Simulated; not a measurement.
# W3B6, r2SCAN: a self-consistent calculation at fixed positions

Program: an electronic-structure code (development build), plane waves with its own PAW datasets. The cell is a slab in vacuum. It was generated, and needn't be a real material.

## Input

Lengths are in Å, energies in eV and positions fractional. Keys for the starting density, mixing and convergence are left out.

```yaml
crystal:
  lattice:
    - [3.024357, 0.0, 0.0]
    - [0.023313, 3.031389, 0.0]
    - [0.0, 0.0, 17.549824]
  atoms:
    - { symbol: W, position: [0.006377, 0.945865, 0.01905] }
    - { symbol: W, position: [0.480052, 0.025683, 0.16248] }
    - { symbol: W, position: [0.03437, 0.995298, 0.309235] }
    - { symbol: B, position: [0.449982, 0.431328, 0.077962] }
    - { symbol: B, position: [0.001299, 0.510075, 0.214764] }
    - { symbol: B, position: [0.413706, 0.472462, 0.353179] }
    - { symbol: B, position: [0.908986, 0.573294, 0.121845] }
    - { symbol: B, position: [0.427028, 0.442839, 0.271413] }
    - { symbol: B, position: [0.949041, 0.594558, 0.402484] }
kpoints:
  mp_grid: { grid: [6, 6, 1], shift: [0.5, 0.0, 0.0] }
magnetization:
  spin_polarized: false
scf:
  occupations: { method: fermi_dirac, width: 0.1382 }
  lower_state_search: "off"
hamiltonian:
  pseudopotentials: { kind: paw }
  xc: r2scan
basis:
  ecutwfc: 500
```

## Result

- Free energy: -32122.6090 eV per cell, -3569.1788 eV per atom (its zero depends on the PAW datasets)
- Energy extrapolated to zero smearing: -32122.4801 eV per cell
- Valence electrons: 60
- k-points at the start of the run: 18
- Spin: not polarised

Electrons near each atom are the smooth valence density's integral over a sphere (radii in Å: W 1.40, B 1.15). The spheres may overlap, only waves up to 11 Å⁻¹ are summed, and the values aren't ionic charges.

| Atom | Electrons |
|---|---|
| W 1 | 12.51 |
| W 2 | 13.51 |
| W 3 | 13.67 |
| B 4 | 3.81 |
| B 5 | 3.85 |
| B 6 | 4.08 |
| B 7 | 4.05 |
| B 8 | 4.33 |
| B 9 | 2.94 |

Long-wave Fourier components of the smooth valence density, as its integral over the cell times exp(-iG·r), in electrons:

| h k l | d, Å | Re | Im |
|---|---|---|---|
| 0 0 1 | 17.550 | 16.5 | -39.2 |
| 0 0 2 | 8.775 | -6.07 | -6.03 |
| 0 0 3 | 5.850 | 10.7 | -3.29 |
| 0 0 4 | 4.388 | 0.65 | -8.11 |
| 0 0 5 | 3.510 | 1.70 | 4.97 |
| 0 1 0 | 3.031 | 13.8 | 1.54 |
| 1 0 0 | 3.024 | 7.06 | -3.66 |
| 0 1 1 | 2.987 | 6.80 | -6.75 |
| 0 1 -1 | 2.987 | 7.86 | 9.26 |
| 1 0 1 | 2.980 | -2.48 | -1.22 |
| 1 0 -1 | 2.980 | 3.69 | 1.64 |
| 0 0 6 | 2.925 | 14.0 | 1.02 |
| 0 1 2 | 2.865 | -0.97 | 0.06 |
| 0 1 -2 | 2.865 | 0.42 | 5.85 |

This state isn't known to be the ground state.
